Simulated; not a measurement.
# S2FeNi, a composed functional: a self-consistent calculation at fixed positions

Program: an electronic-structure code (development build), plane waves with its own PAW datasets. The cell is a known structure type with other elements put in, at an estimated volume. It was generated, and needn't be a real material.

## Input

Lengths are in Å, energies in eV and positions fractional. Keys for the starting density, mixing and convergence are left out.

```yaml
crystal:
  lattice:
    - [1.69948705, 2.94359733, 0.0]
    - [-1.69948705, 2.94359733, 0.0]
    - [0.0, -1.96239524, 6.08015195]
  atoms:
    - { symbol: S, position: [0.735, 0.735, 0.205] }
    - { symbol: S, position: [0.2579, 0.2579, 0.7737] }
    - { symbol: Fe, position: [0.8517, 0.8517, 0.5551], spin: 4.0 }
    - { symbol: Ni, position: [0.0, 0.0, 0.0], spin: 2.0 }
kpoints:
  mp_grid: { grid: [6, 6, 3], shift: [0, 0, 0] }
magnetization:
  spin_polarized: true
scf:
  occupations: { method: fermi_dirac, width: 0.0115 }
hamiltonian:
  pseudopotentials: { kind: paw }
  xc:
    exchange: hjs_pbesol
    correlation: pbesol
    exx: { coeff: 0.184, omega: 0.254 }
basis:
  ecutwfc: 420
```

## Result

- Free energy: -12045.0070 eV per cell, -3011.2517 eV per atom (its zero depends on the PAW datasets)
- Energy extrapolated to zero smearing: -12045.0070 eV per cell
- Valence electrons: 46
- k-points at the start of the run: 34
- Spin: collinear
- Total spin moment of the cell: about 2.0 μB

Electrons near each atom are the smooth valence density's integral over a sphere (radii in Å: S 1.32, Fe 1.40, Ni 1.38). The spheres may overlap, only waves up to 11 Å⁻¹ are summed, and the values aren't ionic charges. The spin moments are the program's own, from other spheres that don't overlap.

| Atom | Electrons | Spin moment, μB |
|---|---|---|
| S 1 | 5.57 | -0.11 |
| S 2 | 5.60 | 0.02 |
| Fe 3 | 15.63 | 3.07 |
| Ni 4 | 17.78 | -1.23 |

Long-wave Fourier components of the smooth valence density, as its integral over the cell times exp(-iG·r), in electrons:

| h k l | d, Å | Re | Im |
|---|---|---|---|
| 0 0 1 | 6.080 | 5.09 | 4.99 |
| 0 0 2 | 3.040 | 17.5 | -7.98 |
| 1 1 -1 | 2.906 | 19.6 | -8.91 |
| 0 1 0 | 2.906 | 19.7 | 8.95 |
| 1 0 0 | 2.906 | 19.7 | 8.95 |
| 1 1 0 | 2.801 | 5.35 | 10.2 |
| 0 1 -1 | 2.801 | 5.36 | -10.2 |
| 1 0 -1 | 2.801 | 5.36 | -10.2 |
| 1 1 -2 | 2.473 | 7.16 | 5.23 |
| 0 1 1 | 2.473 | 7.09 | -5.28 |
| 1 0 1 | 2.473 | 7.09 | -5.28 |
| 0 1 -2 | 2.291 | 10.2 | 9.55 |
| 1 0 -2 | 2.291 | 10.2 | 9.55 |
| 1 1 1 | 2.291 | 10.2 | -9.62 |

This state isn't known to be the ground state.
